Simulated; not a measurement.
# SbCa3O, r2SCAN: a self-consistent calculation at fixed positions

Program: an electronic-structure code (development build), plane waves with its own PAW datasets. The cell is a known structure type with other elements put in, at an estimated volume. It was generated, and needn't be a real material.

## Input

Lengths are in Å, energies in eV and positions fractional. Keys for the starting density, mixing and convergence are left out.

```yaml
crystal:
  lattice:
    - [4.77557, 0.0, 0.0]
    - [0.0, 4.77557, 0.0]
    - [0.0, 0.0, 4.77557]
  atoms:
    - { symbol: Sb, position: [0.5, 0.5, 0.5] }
    - { symbol: Ca, position: [0.5, 0.0, 0.0] }
    - { symbol: Ca, position: [0.0, 0.5, 0.0] }
    - { symbol: Ca, position: [0.0, 0.0, 0.5] }
    - { symbol: O, position: [0.0, 0.0, 0.0] }
kpoints:
  mp_grid: { grid: [4, 4, 4], shift: [0.0, 0.0, 0.0] }
magnetization:
  spin_polarized: false
scf:
  occupations: { method: fermi_dirac }
  lower_state_search: "off"
hamiltonian:
  pseudopotentials: { kind: paw }
  xc: r2scan
basis:
  ecutwfc: 500
```

## Result

- Free energy: -12539.2357 eV per cell, -2507.8471 eV per atom (its zero depends on the PAW datasets)
- Energy extrapolated to zero smearing: -12539.2036 eV per cell
- Valence electrons: 51
- k-points at the start of the run: 10
- Spin: not polarised

Electrons near each atom are the smooth valence density's integral over a sphere (radii in Å: Sb 1.40, Ca 1.40, O 0.95). The spheres may overlap, only waves up to 11 Å⁻¹ are summed, and the values aren't ionic charges.

| Atom | Electrons |
|---|---|
| Sb 1 | 13.22 |
| Ca 2 | 8.55 |
| Ca 3 | 8.55 |
| Ca 4 | 8.55 |
| O 5 | 5.70 |

Long-wave Fourier components of the smooth valence density, as its integral over the cell times exp(-iG·r), in electrons:

| h k l | d, Å | Re | Im |
|---|---|---|---|
| 0 0 1 | 4.776 | 0.98 | 0.00 |
| 0 1 0 | 4.776 | 0.98 | 0.00 |
| 1 0 0 | 4.776 | 0.98 | 0.00 |
| 0 1 1 | 3.377 | 8.51 | 0.00 |
| 0 1 -1 | 3.377 | 8.51 | 0.00 |
| 1 0 1 | 3.377 | 8.51 | 0.00 |
| 1 0 -1 | 3.377 | 8.51 | 0.00 |
| 1 1 0 | 3.377 | 8.51 | 0.00 |
| 1 -1 0 | 3.377 | 8.51 | 0.00 |
| 1 1 1 | 2.757 | -19.5 | 0.00 |
| 1 1 -1 | 2.757 | -19.5 | 0.00 |
| 1 -1 1 | 2.757 | -19.5 | 0.00 |
| 1 -1 -1 | 2.757 | -19.5 | 0.00 |
| 0 0 2 | 2.388 | 24.6 | 0.00 |

This state isn't known to be the ground state.
